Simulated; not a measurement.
# YSi, PBE: a self-consistent calculation at fixed positions

Program: an electronic-structure code (development build), plane waves with its own PAW datasets. The system is an isolated atom, molecule or cluster in a periodic box.

## Input

Lengths are in Å, energies in eV and positions fractional. Keys for the starting density, mixing and convergence are left out.

```yaml
crystal:
  lattice:
    - [11.044283, 0.0, 0.0]
    - [0.0, 13.611558, 0.0]
    - [0.0, 0.0, 9.62846]
  atoms:
    - { symbol: "Y", position: [0.714566, 0.023947, 0.729256] }
    - { symbol: Si, position: [0.690513, 0.206569, 0.802279] }
kpoints:
  mp_grid: { grid: [1, 1, 1], shift: [0.0, 0.0, 0.0] }
magnetization:
  spin_polarized: false
scf:
  occupations: { method: fermi_dirac }
  lower_state_search: "off"
hamiltonian:
  pseudopotentials: { kind: paw }
  xc: pbe
basis:
  ecutwfc: 420
```

## Result

- Free energy: -4478.3780 eV per cell, -2239.1890 eV per atom (its zero depends on the PAW datasets)
- Energy extrapolated to zero smearing: -4478.2528 eV per cell
- Valence electrons: 15
- k-points at the start of the run: 1
- Spin: not polarised

Electrons near each atom are the smooth valence density's integral over a sphere (radii in Å: Y 1.40, Si 1.40). The spheres may overlap, only waves up to 11 Å⁻¹ are summed, and the values aren't ionic charges.

| Atom | Electrons |
|---|---|
| Y 1 | 8.83 |
| Si 2 | 2.85 |

Long-wave Fourier components of the smooth valence density, as its integral over the cell times exp(-iG·r), in electrons:

| h k l | d, Å | Re | Im |
|---|---|---|---|
| 0 1 0 | 13.612 | 11.1 | -5.48 |
| 1 0 0 | 11.044 | -3.62 | 13.3 |
| 0 0 1 | 9.629 | -0.04 | 13.2 |
| 1 1 0 | 8.576 | 2.22 | 11.7 |
| 1 -1 0 | 8.576 | -7.12 | 8.47 |
| 0 1 1 | 7.861 | 3.80 | 9.09 |
| 0 1 -1 | 7.861 | -5.47 | -11.0 |
| 1 0 1 | 7.258 | -12.0 | -3.32 |
| 1 0 -1 | 7.258 | 11.7 | 3.03 |
| 0 2 0 | 6.806 | 5.54 | -4.54 |
| 1 1 1 | 6.404 | -9.61 | 1.26 |
| 1 1 -1 | 6.404 | 11.4 | -2.26 |
| 1 -1 1 | 6.404 | -8.45 | -7.31 |
| 1 -1 -1 | 6.404 | 7.17 | 5.06 |

This state isn't known to be the ground state.
